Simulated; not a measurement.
# Pt4Nb2, a composed functional: a self-consistent calculation at fixed positions

Program: an electronic-structure code (development build), plane waves with its own PAW datasets. The cell is a slab in vacuum. It was generated, and needn't be a real material.

## Input

Lengths are in Å, energies in eV and positions fractional. Keys for the starting density, mixing and convergence are left out.

```yaml
crystal:
  lattice:
    - [5.098768, 0.0, 0.0]
    - [2.555506, -4.440505, 0.0]
    - [0.0, 0.0, 19.57673178]
  atoms:
    - { symbol: Pt, position: [0.900985, 0.902862, 0.56538206] }
    - { symbol: Pt, position: [0.425534, 0.890212, 0.56165564] }
    - { symbol: Pt, position: [0.859827, 0.416493, 0.56581108] }
    - { symbol: Pt, position: [0.720671, 0.703261, 0.45708904] }
    - { symbol: Nb, position: [0.049366, 0.053765, 0.43418892] }
    - { symbol: Nb, position: [0.391651, 0.381932, 0.49340478] }
kpoints:
  mp_grid: { grid: [4, 4, 1], shift: [0.0, 0.5, 0.0] }
magnetization:
  spin_polarized: false
scf:
  occupations: { method: fermi_dirac }
  lower_state_search: "off"
hamiltonian:
  pseudopotentials: { kind: paw }
  xc:
    exchange: { pbe: { weight: 1.0, kappa: 0.571, mu: 0.2258 } }
    correlation: pbe
efield:
  axis: 3
  dipole_correction: true
  amplitude: -0.276
basis:
  ecutwfc: 420
```

## Result

- Free energy: -59183.1903 eV per cell, -9863.8651 eV per atom (its zero depends on the PAW datasets)
- Energy extrapolated to zero smearing: -59183.0357 eV per cell
- Valence electrons: 98
- k-points at the start of the run: 8
- Spin: not polarised

Electrons near each atom are the smooth valence density's integral over a sphere (radii in Å: Pt 1.40, Nb 1.40). The spheres may overlap, only waves up to 11 Å⁻¹ are summed, and the values aren't ionic charges.

| Atom | Electrons |
|---|---|
| Pt 1 | 17.20 |
| Pt 2 | 17.40 |
| Pt 3 | 17.33 |
| Pt 4 | 17.11 |
| Nb 5 | 10.97 |
| Nb 6 | 11.07 |

Long-wave Fourier components of the smooth valence density, as the integral over the cell of the density times exp(-iG·r), in electrons:

| h k l | d, Å | Re | Im |
|---|---|---|---|
| 0 0 1 | 19.577 | -90.5 | 10.6 |
| 0 0 2 | 9.788 | 70.3 | -18.4 |
| 0 0 3 | 6.526 | -42.6 | 21.5 |
| 0 0 4 | 4.894 | 14.0 | -19.4 |
| 0 1 0 | 4.441 | 7.88 | 14.1 |
| 1 1 0 | 4.425 | -7.16 | -16.3 |
| 1 0 0 | 4.419 | 6.70 | 17.9 |
| 0 1 1 | 4.330 | -8.09 | -11.2 |
| 0 1 -1 | 4.330 | -5.00 | -14.8 |
| 1 1 1 | 4.316 | 8.56 | 13.7 |
| 1 1 -1 | 4.316 | 5.41 | 15.1 |
| 1 0 1 | 4.311 | -8.06 | -15.4 |
| 1 0 -1 | 4.311 | -2.51 | -17.3 |
| 0 1 2 | 4.044 | 5.47 | 6.57 |

This state isn't known to be the ground state.
